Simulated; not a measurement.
# B2, a composed functional: a self-consistent calculation at fixed positions

Program: an electronic-structure code (development build), plane waves with its own PAW datasets. The cell is a known structure type with other elements put in, then strained and with its atoms displaced. It was generated, and needn't be a real material.

## Input

Lengths are in Å, energies in eV and positions fractional. Keys for the starting density, mixing and convergence are left out.

```yaml
crystal:
  lattice:
    - [0.005222, 1.975445, 2.012931]
    - [2.016518, 0.005487, 2.012667]
    - [2.044544, 2.003207, -0.02254]
  atoms:
    - { symbol: B, position: [0.989083, 0.051252, 0.002096] }
    - { symbol: B, position: [0.189592, 0.295886, 0.267402] }
kpoints:
  mp_grid: { grid: [8, 8, 8], shift: [0.5, 0.5, 0.5] }
magnetization:
  spin_polarized: false
scf:
  occupations: { method: fermi_dirac }
  lower_state_search: "off"
hamiltonian:
  pseudopotentials: { kind: paw }
  xc: { exchange: r2scan, correlation: pbesol }
basis:
  ecutwfc: 500
```

## Result

- Free energy: -312.4288 eV per cell, -156.2144 eV per atom (its zero depends on the PAW datasets)
- Energy extrapolated to zero smearing: -312.4155 eV per cell
- Valence electrons: 6
- k-points at the start of the run: 256
- Spin: not polarised

Electrons near each atom are the smooth valence density's integral over a sphere (radii in Å: B 1.15). The spheres may overlap, only waves up to 11 Å⁻¹ are summed, and the values aren't ionic charges.

| Atom | Electrons |
|---|---|
| B 1 | 3.20 |
| B 2 | 3.20 |

Long-wave Fourier components of the smooth valence density, as its integral over the cell times exp(-iG·r), in electrons:

| h k l | d, Å | Re | Im |
|---|---|---|---|
| 0 0 1 | 2.354 | 0.74 | -0.84 |
| 1 1 1 | 2.319 | 0.74 | 0.55 |
| 0 1 0 | 2.311 | 0.54 | -1.03 |
| 1 0 0 | 2.311 | 1.17 | -0.73 |
| 0 1 1 | 2.028 | 0.01 | 0.02 |
| 1 1 0 | 2.024 | -0.02 | -0.21 |
| 1 0 1 | 1.986 | 0.02 | -0.14 |
| 1 0 -1 | 1.440 | 0.09 | 0.03 |
| 1 1 2 | 1.431 | -0.08 | 0.02 |
| 0 1 -1 | 1.425 | 0.03 | -0.01 |
| 1 2 1 | 1.425 | -0.06 | 0.03 |
| 2 1 1 | 1.410 | 0.03 | 0.00 |
| 1 -1 0 | 1.407 | 0.10 | 0.06 |
| 0 1 2 | 1.231 | -0.14 | -0.05 |

This state isn't known to be the ground state.
